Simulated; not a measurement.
# SrSnHRh, a composed functional: a self-consistent calculation at fixed positions

Program: an electronic-structure code (development build), plane waves with its own PAW datasets. The cell is a known structure type with other elements put in, at an estimated volume. It was generated, and needn't be a real material.

## Input

Lengths are in Å, energies in eV and positions fractional. Keys for the starting density, mixing and convergence are left out.

```yaml
crystal:
  lattice:
    - [4.369914, 0.0, 0.0]
    - [-2.184957, 3.784461, 0.0]
    - [0.0, 0.0, 5.060362]
  atoms:
    - { symbol: Sr, position: [0.0, 0.0, 0.0] }
    - { symbol: Sn, position: [0.3333, 0.6667, 0.4521] }
    - { symbol: H, position: [0.6667, 0.3333, 0.9366] }
    - { symbol: Rh, position: [0.6667, 0.3333, 0.6006] }
kpoints:
  mp_grid: { grid: [5, 5, 4], shift: [0.0, 0.0, 0.0] }
magnetization:
  spin_polarized: false
scf:
  occupations: { method: gaussian, width: 0.0107 }
  lower_state_search: "off"
hamiltonian:
  pseudopotentials: { kind: paw }
  xc: { exchange: { b88: 0.63, rpbe: 0.37 }, correlation: pbe }
basis:
  ecutwfc: 420
```

## Result

- Free energy: -16029.3200 eV per cell, -4007.3300 eV per atom (its zero depends on the PAW datasets)
- Energy extrapolated to zero smearing: -16029.3196 eV per cell
- Valence electrons: 42
- k-points at the start of the run: 33
- Spin: not polarised

Electrons near each atom are the smooth valence density's integral over a sphere (radii in Å: Sr 1.40, Sn 1.40, H 0.66, Rh 1.40). The spheres may overlap, only waves up to 11 Å⁻¹ are summed, and the values aren't ionic charges.

| Atom | Electrons |
|---|---|
| Sr 1 | 8.05 |
| Sn 2 | 12.37 |
| H 3 | 0.68 |
| Rh 4 | 16.34 |

Long-wave Fourier components of the smooth valence density, as its integral over the cell times exp(-iG·r), in electrons:

| h k l | d, Å | Re | Im |
|---|---|---|---|
| 0 0 1 | 5.060 | -14.3 | 5.51 |
| 0 1 0 | 3.784 | -5.69 | -3.27 |
| 1 0 0 | 3.784 | -5.69 | 3.27 |
| 1 -1 0 | 3.784 | -5.70 | -3.27 |
| 0 1 1 | 3.031 | 20.5 | -1.94 |
| 0 1 -1 | 3.031 | 4.71 | 2.26 |
| 1 0 1 | 3.031 | 4.71 | -2.26 |
| 1 0 -1 | 3.031 | 20.5 | 1.94 |
| 1 -1 1 | 3.031 | 20.5 | -1.95 |
| 1 -1 -1 | 3.031 | 4.72 | 2.27 |
| 0 0 2 | 2.530 | 12.4 | -4.28 |
| 1 1 0 | 2.185 | 16.7 | 0.00 |
| 1 -2 0 | 2.185 | 16.7 | 0.00 |
| 2 -1 0 | 2.185 | 16.7 | 0.00 |

This state isn't known to be the ground state.
